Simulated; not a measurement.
# Ir2O4, PBE +U: a self-consistent calculation at fixed positions

Program: an electronic-structure code (development build), plane waves with its own PAW datasets. The cell is a known structure type with other elements put in, at an estimated volume. It was generated, and needn't be a real material.

## Input

Lengths are in Å, energies in eV and positions fractional. Keys for the starting density, mixing and convergence are left out.

```yaml
crystal:
  lattice:
    - [4.56127178, 0.0, 0.0]
    - [0.0, 4.56127178, 0.0]
    - [0.0, 0.0, 2.99835965]
  atoms:
    - { symbol: Ir, position: [0.0, 0.0, 0.0], spin: 5.0 }
    - { symbol: Ir, position: [0.5, 0.5, 0.5], spin: -5.0 }
    - { symbol: O, position: [0.304, 0.304, 0.0] }
    - { symbol: O, position: [0.696, 0.696, 0.0] }
    - { symbol: O, position: [0.804, 0.196, 0.5] }
    - { symbol: O, position: [0.196, 0.804, 0.5] }
kpoints:
  mp_grid: { grid: [4, 4, 6], shift: [0.0, 0.0, 0.0] }
magnetization:
  spin_polarized: true
scf:
  occupations: { method: gaussian, width: 0.015 }
hamiltonian:
  pseudopotentials: { kind: paw }
  xc: pbe
  hubbard:
    projectors: all-electron-ortho-atomic
    sites: [{ species: Ir, l: d, u_eff: 2.26 }]
basis:
  ecutwfc: 420
```

## Result

- Free energy: -26131.4262 eV per cell, -4355.2377 eV per atom (its zero depends on the PAW datasets)
- Energy extrapolated to zero smearing: -26131.4261 eV per cell
- Valence electrons: 58
- k-points at the start of the run: 28
- Spin: collinear
- Total spin moment of the cell: about 0.1 μB

Electrons near each atom are the smooth valence density's integral over a sphere (radii in Å: Ir 1.40, O 0.95). The spheres may overlap, only waves up to 11 Å⁻¹ are summed, and the values aren't ionic charges. The spin moments are the program's own, from other spheres that don't overlap.

| Atom | Electrons | Spin moment, μB |
|---|---|---|
| Ir 1 | 16.79 | 0.02 |
| Ir 2 | 16.79 | 0.02 |
| O 3 | 5.81 | 0.01 |
| O 4 | 5.81 | 0.01 |
| O 5 | 5.81 | 0.01 |
| O 6 | 5.81 | 0.01 |

Long-wave Fourier components of the smooth valence density, as its integral over the cell times exp(-iG·r), in electrons:

| h k l | d, Å | Re | Im |
|---|---|---|---|
| 1 1 0 | 3.225 | 22.9 | 0.00 |
| 1 -1 0 | 3.225 | 22.9 | 0.00 |
| 0 1 1 | 2.506 | 11.0 | 0.00 |
| 0 1 -1 | 2.506 | 11.0 | 0.00 |
| 1 0 1 | 2.506 | 11.0 | 0.00 |
| 1 0 -1 | 2.506 | 11.0 | 0.00 |
| 0 2 0 | 2.281 | 3.36 | 0.00 |
| 2 0 0 | 2.281 | 3.36 | 0.00 |
| 1 1 1 | 2.196 | -11.9 | 0.00 |
| 1 1 -1 | 2.196 | -11.9 | 0.00 |
| 1 -1 1 | 2.196 | 11.9 | 0.00 |
| 1 -1 -1 | 2.196 | 11.9 | 0.00 |
| 1 2 0 | 2.040 | 7.34 | 0.00 |
| 1 -2 0 | 2.040 | -7.34 | 0.00 |

This state isn't known to be the ground state.
